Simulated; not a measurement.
# MgCe, a composed functional: a self-consistent calculation at fixed positions

Program: an electronic-structure code (development build), plane waves with its own PAW datasets. The cell matches entry 9008818 of the Crystallography Open Database, at 1.032 times its volume per atom.

## Input

Lengths are in Å, energies in eV and positions fractional. Keys for the starting density, mixing and convergence are left out.

```yaml
crystal:
  lattice:
    - [3.93914843, 0.0, 0.0]
    - [0.0, 3.93914843, 0.0]
    - [0.0, 0.0, 3.93914843]
  atoms:
    - { symbol: Mg, position: [0.0, 0.0, 0.0] }
    - { symbol: Ce, position: [0.5, 0.5, 0.5], spin: 1.0 }
kpoints:
  mp_grid: { grid: [5, 5, 5], shift: [0, 0, 0] }
magnetization:
  spin_polarized: true
scf:
  occupations: { method: fermi_dirac, width: 0.142 }
hamiltonian:
  pseudopotentials: { kind: paw }
  xc: { exchange: pbesol, correlation: pbesol, exx: { coeff: 0.428 } }
basis:
  ecutwfc: 420
```

## Result

- Free energy: -8451.3539 eV per cell, -4225.6770 eV per atom (its zero depends on the PAW datasets)
- Energy extrapolated to zero smearing: -8451.3436 eV per cell
- Valence electrons: 22
- k-points at the start of the run: 10
- Spin: collinear
- Total spin moment of the cell: about 1.3 μB

Electrons near each atom are the smooth valence density's integral over a sphere (radii in Å: Mg 1.40, Ce 1.40). The spheres may overlap, only waves up to 11 Å⁻¹ are summed, and the values aren't ionic charges. The spin moments are the program's own, from other spheres that don't overlap.

| Atom | Electrons | Spin moment, μB |
|---|---|---|
| Mg 1 | 8.91 | 0.05 |
| Ce 2 | 9.22 | 1.11 |

Long-wave Fourier components of the smooth valence density, as its integral over the cell times exp(-iG·r), in electrons:

| h k l | d, Å | Re | Im |
|---|---|---|---|
| 0 0 1 | 3.939 | 1.43 | 0.00 |
| 0 1 0 | 3.939 | 1.43 | 0.00 |
| 1 0 0 | 3.939 | 1.43 | 0.00 |
| 0 1 1 | 2.785 | 10.7 | 0.00 |
| 0 1 -1 | 2.785 | 10.7 | 0.00 |
| 1 0 1 | 2.785 | 10.7 | 0.00 |
| 1 0 -1 | 2.785 | 10.7 | 0.00 |
| 1 1 0 | 2.785 | 10.7 | 0.00 |
| 1 -1 0 | 2.785 | 10.7 | 0.00 |
| 1 1 1 | 2.274 | 3.59 | 0.00 |
| 1 1 -1 | 2.274 | 3.59 | 0.00 |
| 1 -1 1 | 2.274 | 3.59 | 0.00 |
| 1 -1 -1 | 2.274 | 3.59 | 0.00 |
| 0 0 2 | 1.970 | 7.19 | 0.00 |

A later search on this cell and these settings reached a state 25 meV per atom lower, so the state above isn't the ground state. An open f shell has many self-consistent states, and a run often ends in a higher one.
